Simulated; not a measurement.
# Sb2Na6, PBE: a self-consistent calculation at fixed positions

Program: an electronic-structure code (development build), plane waves with its own PAW datasets. The cell is strained, with displaced atoms. It was generated, and needn't be a real material.

## Input

Lengths are in Å, energies in eV and positions fractional. Keys for the starting density, mixing and convergence are left out.

```yaml
crystal:
  lattice:
    - [5.448455, -0.000322, 0.032441]
    - [-2.724506, 4.669396, -0.004601]
    - [0.057527, 0.023792, 9.36193]
  atoms:
    - { symbol: Sb, position: [0.362513, 0.694082, 0.249934] }
    - { symbol: Sb, position: [0.73579, 0.367744, 0.742295] }
    - { symbol: Na, position: [0.026945, 0.051047, 0.217825] }
    - { symbol: Na, position: [0.953371, 0.931249, 0.760973] }
    - { symbol: Na, position: [0.378036, 0.669203, 0.606292] }
    - { symbol: Na, position: [0.64883, 0.317163, 0.1271] }
    - { symbol: Na, position: [0.358404, 0.698678, 0.889927] }
    - { symbol: Na, position: [0.737453, 0.347039, 0.430979] }
kpoints:
  mp_grid: { grid: [4, 4, 2], shift: [0.0, 0.5, 0.5] }
magnetization:
  spin_polarized: false
scf:
  occupations: { method: fermi_dirac, width: 0.0368 }
  lower_state_search: "off"
hamiltonian:
  pseudopotentials: { kind: paw }
  xc: pbe
basis:
  ecutwfc: 420
```

## Result

- Free energy: -21890.1248 eV per cell, -2736.2656 eV per atom (its zero depends on the PAW datasets)
- Energy extrapolated to zero smearing: -21890.1248 eV per cell
- Valence electrons: 84
- k-points at the start of the run: 16
- Spin: not polarised

Electrons near each atom are the smooth valence density's integral over a sphere (radii in Å: Sb 1.40, Na 1.40). The spheres may overlap, only waves up to 11 Å⁻¹ are summed, and the values aren't ionic charges.

| Atom | Electrons |
|---|---|
| Sb 1 | 13.12 |
| Sb 2 | 13.17 |
| Na 3 | 8.29 |
| Na 4 | 8.37 |
| Na 5 | 8.26 |
| Na 6 | 8.26 |
| Na 7 | 8.26 |
| Na 8 | 8.27 |

Long-wave Fourier components of the smooth valence density, as its integral over the cell times exp(-iG·r), in electrons:

| h k l | d, Å | Re | Im |
|---|---|---|---|
| 0 0 1 | 9.361 | -0.30 | 1.15 |
| 1 -1 0 | 4.706 | -14.7 | 4.02 |
| 1 0 0 | 4.705 | -9.51 | 6.31 |
| 0 0 2 | 4.681 | -30.6 | -4.88 |
| 0 1 0 | 4.669 | -11.7 | 3.89 |
| 1 0 1 | 4.226 | -8.97 | -0.22 |
| 1 -1 1 | 4.218 | 8.69 | -1.14 |
| 1 -1 -1 | 4.191 | -1.82 | 0.20 |
| 0 1 1 | 4.187 | 2.59 | -2.41 |
| 1 0 -1 | 4.183 | 8.96 | -6.95 |
| 0 1 -1 | 4.170 | 7.38 | 4.98 |
| 1 0 2 | 3.340 | -6.84 | 1.64 |
| 1 -1 2 | 3.332 | -8.40 | -5.08 |
| 0 1 2 | 3.314 | -10.7 | -3.82 |

This state isn't known to be the ground state.
